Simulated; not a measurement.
# Mg2Li2O6, revPBE: a self-consistent calculation at fixed positions

Program: an electronic-structure code (development build), plane waves with its own PAW datasets. The cell is a known structure type with other elements put in, at an estimated volume. It was generated, and needn't be a real material.

## Input

Lengths are in Å, energies in eV and positions fractional. Keys for the starting density, mixing and convergence are left out.

```yaml
crystal:
  lattice:
    - [4.951608, 0.0, 0.0]
    - [-2.475804, 4.28822, 0.0]
    - [-2.475804, 1.429407, 4.538505]
  atoms:
    - { symbol: Mg, position: [0.3557, 0.6443, 0.0671] }
    - { symbol: Mg, position: [0.6443, 0.3557, 0.9329] }
    - { symbol: Li, position: [0.1451, 0.8549, 0.4353] }
    - { symbol: Li, position: [0.8549, 0.1451, 0.5647] }
    - { symbol: O, position: [0.56226, 0.77511, 0.73905] }
    - { symbol: O, position: [0.22489, 0.0481, 0.73905] }
    - { symbol: O, position: [0.9519, 0.43774, 0.73905] }
    - { symbol: O, position: [0.43774, 0.22489, 0.26095] }
    - { symbol: O, position: [0.77511, 0.9519, 0.26095] }
    - { symbol: O, position: [0.0481, 0.56226, 0.26095] }
kpoints:
  mp_grid: { grid: [5, 5, 4], shift: [0.0, 0.0, 0.5] }
magnetization:
  spin_polarized: false
scf:
  occupations: { method: gaussian, width: 0.1832 }
  lower_state_search: "off"
hamiltonian:
  pseudopotentials: { kind: paw }
  xc: revpbe
total_charge: -2
basis:
  ecutwfc: 420
```

## Result

- Free energy: -7659.0786 eV per cell, -765.9079 eV per atom (its zero depends on the PAW datasets)
- Energy extrapolated to zero smearing: -7658.9587 eV per cell
- Valence electrons: 64
- k-points at the start of the run: 50
- Spin: not polarised

Electrons near each atom are the smooth valence density's integral over a sphere (radii in Å: Mg 1.40, Li 1.40, O 0.95). The spheres may overlap, only waves up to 11 Å⁻¹ are summed, and the values aren't ionic charges.

| Atom | Electrons |
|---|---|
| Mg 1 | 9.98 |
| Mg 2 | 9.98 |
| Li 3 | 4.80 |
| Li 4 | 4.80 |
| O 5 | 5.63 |
| O 6 | 5.63 |
| O 7 | 5.63 |
| O 8 | 5.63 |
| O 9 | 5.63 |
| O 10 | 5.63 |

Long-wave Fourier components of the smooth valence density, as its integral over the cell times exp(-iG·r), in electrons:

| h k l | d, Å | Re | Im |
|---|---|---|---|
| 0 0 1 | 4.538 | 8.61 | 0.00 |
| 0 1 0 | 4.090 | -5.16 | 0.00 |
| 1 0 0 | 4.090 | -5.16 | 0.00 |
| 1 -1 -1 | 4.090 | -5.16 | 0.00 |
| 0 1 1 | 3.628 | -7.93 | 0.00 |
| 1 0 -1 | 3.628 | -7.93 | 0.00 |
| 1 -1 0 | 3.628 | -7.93 | 0.00 |
| 0 1 -1 | 2.666 | -12.7 | 0.00 |
| 1 0 1 | 2.666 | -12.7 | 0.00 |
| 1 -1 -2 | 2.666 | -12.7 | 0.00 |
| 1 1 0 | 2.476 | 5.28 | 0.00 |
| 1 -2 -1 | 2.476 | 5.28 | 0.00 |
| 2 -1 -1 | 2.476 | 5.28 | 0.00 |
| 0 1 2 | 2.299 | 0.65 | 0.00 |

This state isn't known to be the ground state.
